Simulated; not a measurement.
# Ag4Lu, r2SCAN: a self-consistent calculation at fixed positions

Program: an electronic-structure code (development build), plane waves with its own PAW datasets. The cell is strained, with displaced atoms. It was generated, and needn't be a real material.

## Input

Lengths are in Å, energies in eV and positions fractional. Keys for the starting density, mixing and convergence are left out.

```yaml
crystal:
  lattice:
    - [-0.085734, 0.018228, 4.101061]
    - [3.413902, -3.36283, 1.967153]
    - [3.416576, 3.27977, -2.104671]
  atoms:
    - { symbol: Ag, position: [0.394124, 0.837581, 0.601521] }
    - { symbol: Ag, position: [0.180967, 0.377313, 0.813013] }
    - { symbol: Ag, position: [0.635833, 0.211548, 0.491467] }
    - { symbol: Ag, position: [0.833308, 0.584938, 0.235397] }
    - { symbol: Lu, position: [0.113637, 0.92099, 0.976062] }
kpoints:
  mp_grid: { grid: [5, 4, 4], shift: [0.5, 0.0, 0.0] }
magnetization:
  spin_polarized: false
scf:
  occupations: { method: fermi_dirac, width: 0.0136 }
  lower_state_search: "off"
hamiltonian:
  pseudopotentials: { kind: paw }
  xc: r2scan
basis:
  ecutwfc: 500
```

## Result

- Free energy: -45158.8931 eV per cell, -9031.7786 eV per atom (its zero depends on the PAW datasets)
- Energy extrapolated to zero smearing: -45158.8921 eV per cell
- Valence electrons: 101
- k-points at the start of the run: 42
- Spin: not polarised

Electrons near each atom are the smooth valence density's integral over a sphere (radii in Å: Ag 1.40, Lu 1.40). The spheres may overlap, only waves up to 11 Å⁻¹ are summed, and the values aren't ionic charges.

| Atom | Electrons |
|---|---|
| Ag 1 | 18.28 |
| Ag 2 | 18.25 |
| Ag 3 | 18.24 |
| Ag 4 | 18.13 |
| Lu 5 | 23.05 |

Long-wave Fourier components of the smooth valence density, as its integral over the cell times exp(-iG·r), in electrons:

| h k l | d, Å | Re | Im |
|---|---|---|---|
| 0 1 0 | 4.825 | 5.44 | 5.12 |
| 0 0 1 | 4.709 | -0.39 | 10.6 |
| 1 0 -1 | 3.579 | 3.52 | -14.1 |
| 1 0 0 | 3.503 | 6.72 | -10.8 |
| 1 1 -1 | 3.478 | 4.43 | -6.29 |
| 1 1 0 | 3.452 | 2.56 | -8.24 |
| 0 1 1 | 3.412 | 8.79 | 18.8 |
| 0 1 -1 | 3.330 | -4.76 | 0.29 |
| 1 -1 -1 | 2.505 | 45.0 | -7.69 |
| 1 0 -2 | 2.463 | -11.2 | -18.5 |
| 1 -1 0 | 2.462 | -10.5 | -15.9 |
| 1 1 -2 | 2.414 | 49.3 | 6.36 |
| 0 2 0 | 2.413 | -0.48 | 18.1 |
| 1 2 0 | 2.409 | 53.3 | -0.18 |

This state isn't known to be the ground state.
